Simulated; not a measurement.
# Pt2Se4, r2SCAN: a self-consistent calculation at fixed positions

Program: an electronic-structure code (development build), plane waves with its own PAW datasets. The cell is strained, with displaced atoms. It was generated, and needn't be a real material.

## Input

Lengths are in Å, energies in eV and positions fractional. Keys for the starting density, mixing and convergence are left out.

```yaml
crystal:
  lattice:
    - [5.779117, 3.399062, 0.097684]
    - [-1.872965, 3.306558, -0.010294]
    - [0.073387, 0.026212, 5.065672]
  atoms:
    - { symbol: Pt, position: [0.003271, 0.060735, 0.069618] }
    - { symbol: Pt, position: [0.495107, 0.481119, 0.051906] }
    - { symbol: Se, position: [0.165369, 0.503808, 0.231261] }
    - { symbol: Se, position: [0.609318, 0.967976, 0.21359] }
    - { symbol: Se, position: [0.352784, 0.038014, 0.769658] }
    - { symbol: Se, position: [0.82923, 0.46765, 0.748986] }
kpoints:
  mp_grid: { grid: [3, 5, 4], shift: [0.0, 0.0, 0.5] }
magnetization:
  spin_polarized: false
scf:
  occupations: { method: fermi_dirac, width: 0.0933 }
  lower_state_search: "off"
hamiltonian:
  pseudopotentials: { kind: paw }
  xc: r2scan
basis:
  ecutwfc: 500
```

## Result

- Free energy: -46985.0417 eV per cell, -7830.8403 eV per atom (its zero depends on the PAW datasets)
- Energy extrapolated to zero smearing: -46985.0044 eV per cell
- Valence electrons: 100
- k-points at the start of the run: 30
- Spin: not polarised

Electrons near each atom are the smooth valence density's integral over a sphere (radii in Å: Pt 1.40, Se 1.40). The spheres may overlap, only waves up to 11 Å⁻¹ are summed, and the values aren't ionic charges.

| Atom | Electrons |
|---|---|
| Pt 1 | 17.15 |
| Pt 2 | 17.59 |
| Se 3 | 15.48 |
| Se 4 | 15.58 |
| Se 5 | 14.96 |
| Se 6 | 14.87 |

Long-wave Fourier components of the smooth valence density, as its integral over the cell times exp(-iG·r), in electrons:

| h k l | d, Å | Re | Im |
|---|---|---|---|
| 1 0 0 | 6.702 | -5.63 | -2.93 |
| 0 0 1 | 5.064 | 33.7 | -10.6 |
| 1 0 1 | 4.099 | -7.37 | -1.15 |
| 1 0 -1 | 3.984 | 1.41 | -1.70 |
| 0 1 0 | 3.800 | -1.16 | -9.03 |
| 2 0 0 | 3.351 | 10.9 | -0.41 |
| 1 1 0 | 3.329 | -5.43 | -5.74 |
| 1 -1 0 | 3.282 | -2.53 | 2.50 |
| 0 1 -1 | 3.048 | -3.57 | -4.14 |
| 0 1 1 | 3.031 | 6.31 | -5.25 |
| 2 0 1 | 2.833 | -19.3 | -15.1 |
| 1 1 1 | 2.794 | 43.1 | -5.09 |
| 1 -1 1 | 2.779 | 50.4 | -2.13 |
| 1 1 -1 | 2.769 | -14.5 | 3.28 |

This state isn't known to be the ground state.
